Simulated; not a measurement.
# Ta8Al2C6, r2SCAN: a self-consistent calculation at fixed positions

Program: an electronic-structure code (development build), plane waves with its own PAW datasets. The cell is strained, with displaced atoms. It was generated, and needn't be a real material.

## Input

Lengths are in Å, energies in eV and positions fractional. Keys for the starting density, mixing and convergence are left out.

```yaml
crystal:
  lattice:
    - [1.581259, 2.741337, -0.035632]
    - [-1.702058, 2.81108, -0.039239]
    - [0.027948, -0.334878, 23.427276]
  atoms:
    - { symbol: Ta, position: [0.324469, 0.360458, 0.05364] }
    - { symbol: Ta, position: [0.669268, 0.672388, 0.554345] }
    - { symbol: Ta, position: [0.3347, 0.331585, 0.443237] }
    - { symbol: Ta, position: [0.667755, 0.663235, 0.944585] }
    - { symbol: Ta, position: [0.011892, 0.009651, 0.157989] }
    - { symbol: Ta, position: [0.009235, 0.989565, 0.657031] }
    - { symbol: Ta, position: [0.982326, 0.997385, 0.340745] }
    - { symbol: Ta, position: [0.00982, 0.984897, 0.840118] }
    - { symbol: Al, position: [0.34318, 0.332314, 0.249822] }
    - { symbol: Al, position: [0.663125, 0.67629, 0.74922] }
    - { symbol: C, position: [0.65958, 0.683752, 0.106643] }
    - { symbol: C, position: [0.320635, 0.344952, 0.606341] }
    - { symbol: C, position: [0.658108, 0.664605, 0.390201] }
    - { symbol: C, position: [0.323169, 0.34234, 0.89256] }
    - { symbol: C, position: [0.00839, 0.995937, 0.999535] }
    - { symbol: C, position: [0.997785, 0.995972, 0.500723] }
kpoints:
  mp_grid: { grid: [6, 6, 1], shift: [0.5, 0.0, 0.5] }
magnetization:
  spin_polarized: false
scf:
  occupations: { method: fermi_dirac, width: 0.0682 }
  lower_state_search: "off"
hamiltonian:
  pseudopotentials: { kind: paw }
  xc: r2scan
basis:
  ecutwfc: 500
```

## Result

- Free energy: -82154.5566 eV per cell, -5134.6598 eV per atom (its zero depends on the PAW datasets)
- Energy extrapolated to zero smearing: -82154.5147 eV per cell
- Valence electrons: 134
- k-points at the start of the run: 18
- Spin: not polarised

Electrons near each atom are the smooth valence density's integral over a sphere (radii in Å: Ta 1.40, Al 1.40, C 1.06). The spheres may overlap, only waves up to 11 Å⁻¹ are summed, and the values aren't ionic charges.

| Atom | Electrons |
|---|---|
| Ta 1 | 11.48 |
| Ta 2 | 11.51 |
| Ta 3 | 11.42 |
| Ta 4 | 11.48 |
| Ta 5 | 11.32 |
| Ta 6 | 11.34 |
| Ta 7 | 11.38 |
| Ta 8 | 11.30 |
| Al 9 | 2.18 |
| Al 10 | 2.18 |
| C 11 | 4.06 |
| C 12 | 4.08 |
| C 13 | 4.07 |
| C 14 | 4.05 |
| C 15 | 4.02 |
| C 16 | 4.00 |

Long-wave Fourier components of the smooth valence density, as the integral over the cell of the density times exp(-iG·r), in electrons:

| h k l | d, Å | Re | Im |
|---|---|---|---|
| 0 0 1 | 23.421 | -0.03 | -0.09 |
| 0 0 2 | 11.710 | 23.4 | 0.24 |
| 0 0 3 | 7.807 | 0.49 | 0.17 |
| 0 0 4 | 5.855 | -22.1 | -0.85 |
| 0 0 5 | 4.684 | 0.99 | 0.42 |
| 0 0 6 | 3.903 | 12.4 | 0.24 |
| 0 0 7 | 3.346 | -0.13 | 0.21 |
| 0 0 8 | 2.928 | -15.0 | -1.09 |
| 0 1 0 | 2.879 | 11.3 | 1.77 |
| 0 1 -1 | 2.863 | 2.95 | 0.30 |
| 0 1 1 | 2.852 | -5.03 | 0.38 |
| 0 1 -2 | 2.806 | -16.0 | 0.40 |
| 0 1 2 | 2.785 | -15.5 | 0.21 |
| 1 1 0 | 2.773 | 11.8 | 0.67 |

This state isn't known to be the ground state.
